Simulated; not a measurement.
# CuO2Ca2Cl2, r2SCAN +U: a self-consistent calculation at fixed positions

Program: an electronic-structure code (development build), plane waves with its own PAW datasets. The cell matches entry 2002174 of the Crystallography Open Database, at 0.976 times its volume per atom.

## Input

Lengths are in Å, energies in eV and positions fractional. Keys for the starting density, mixing and convergence are left out.

```yaml
crystal:
  lattice:
    - [-1.91747399, 1.91747399, 7.42735979]
    - [1.91747399, -1.91747399, 7.42735979]
    - [1.91747399, 1.91747399, -7.42735979]
  atoms:
    - { symbol: Cu, position: [0.0, 0.0, 0.0] }
    - { symbol: O, position: [0.5, 0.0, 0.5] }
    - { symbol: O, position: [0.0, 0.5, 0.5] }
    - { symbol: Ca, position: [0.3957, 0.3957, 0.0] }
    - { symbol: Ca, position: [0.6043, 0.6043, 0.0] }
    - { symbol: Cl, position: [0.1826, 0.1826, 0.0] }
    - { symbol: Cl, position: [0.8174, 0.8174, 0.0] }
kpoints:
  mp_grid: { grid: [5, 5, 7], shift: [0.5, 0.5, 0.5] }
magnetization:
  spin_polarized: true
scf:
  occupations: { method: fermi_dirac }
hamiltonian:
  pseudopotentials: { kind: paw }
  xc: r2scan
  hubbard:
    projectors: all-electron-ortho-atomic
    sites: [{ species: Cu, l: d, u_eff: 5.82 }]
basis:
  ecutwfc: 500
```

## Result

- Free energy: -13588.7899 eV per cell, -1941.2557 eV per atom (its zero depends on the PAW datasets)
- Energy extrapolated to zero smearing: -13588.7865 eV per cell
- Valence electrons: 65
- k-points at the start of the run: 54
- Spin: collinear
- Total spin moment of the cell: about 1.0 μB

Electrons near each atom are the smooth valence density's integral over a sphere (radii in Å: Cu 1.40, O 0.95, Ca 1.40, Cl 1.28). The spheres may overlap, only waves up to 11 Å⁻¹ are summed, and the values aren't ionic charges. The spin moments are the program's own, from other spheres that don't overlap.

| Atom | Electrons | Spin moment, μB |
|---|---|---|
| Cu 1 | 19.35 | 0.72 |
| O 2 | 5.77 | 0.12 |
| O 3 | 5.77 | 0.12 |
| Ca 4 | 8.46 | 0.00 |
| Ca 5 | 8.46 | 0.00 |
| Cl 6 | 6.29 | 0.00 |
| Cl 7 | 6.29 | 0.00 |

Eigenvalues of the Hubbard occupation matrices (spin up; spin down):

- Cu 1 3d: 0.99 0.99 1.00 1.00 1.00; 0.33 0.98 1.00 1.00 1.00

Long-wave Fourier components of the smooth valence density, as its integral over the cell times exp(-iG·r), in electrons:

| h k l | d, Å | Re | Im |
|---|---|---|---|
| 1 1 -1 | 7.427 | 25.8 | 0.00 |
| 2 2 -2 | 3.714 | 13.4 | 0.00 |
| 0 1 0 | 3.713 | 8.99 | 0.00 |
| 0 1 -1 | 3.713 | 8.99 | 0.00 |
| 1 0 0 | 3.713 | 8.99 | 0.00 |
| 1 0 -1 | 3.713 | 8.99 | 0.00 |
| 1 2 -2 | 3.032 | 11.9 | 0.00 |
| 1 2 -1 | 3.032 | 11.9 | 0.00 |
| 2 1 -1 | 3.032 | 11.9 | 0.00 |
| 2 1 -2 | 3.032 | 11.9 | 0.00 |
| 0 0 1 | 2.712 | 21.6 | 0.00 |
| 1 -1 0 | 2.712 | 21.6 | 0.00 |
| 0 2 -1 | 2.547 | 4.23 | 0.00 |
| 1 1 0 | 2.547 | 4.23 | 0.00 |

This state isn't known to be the ground state.
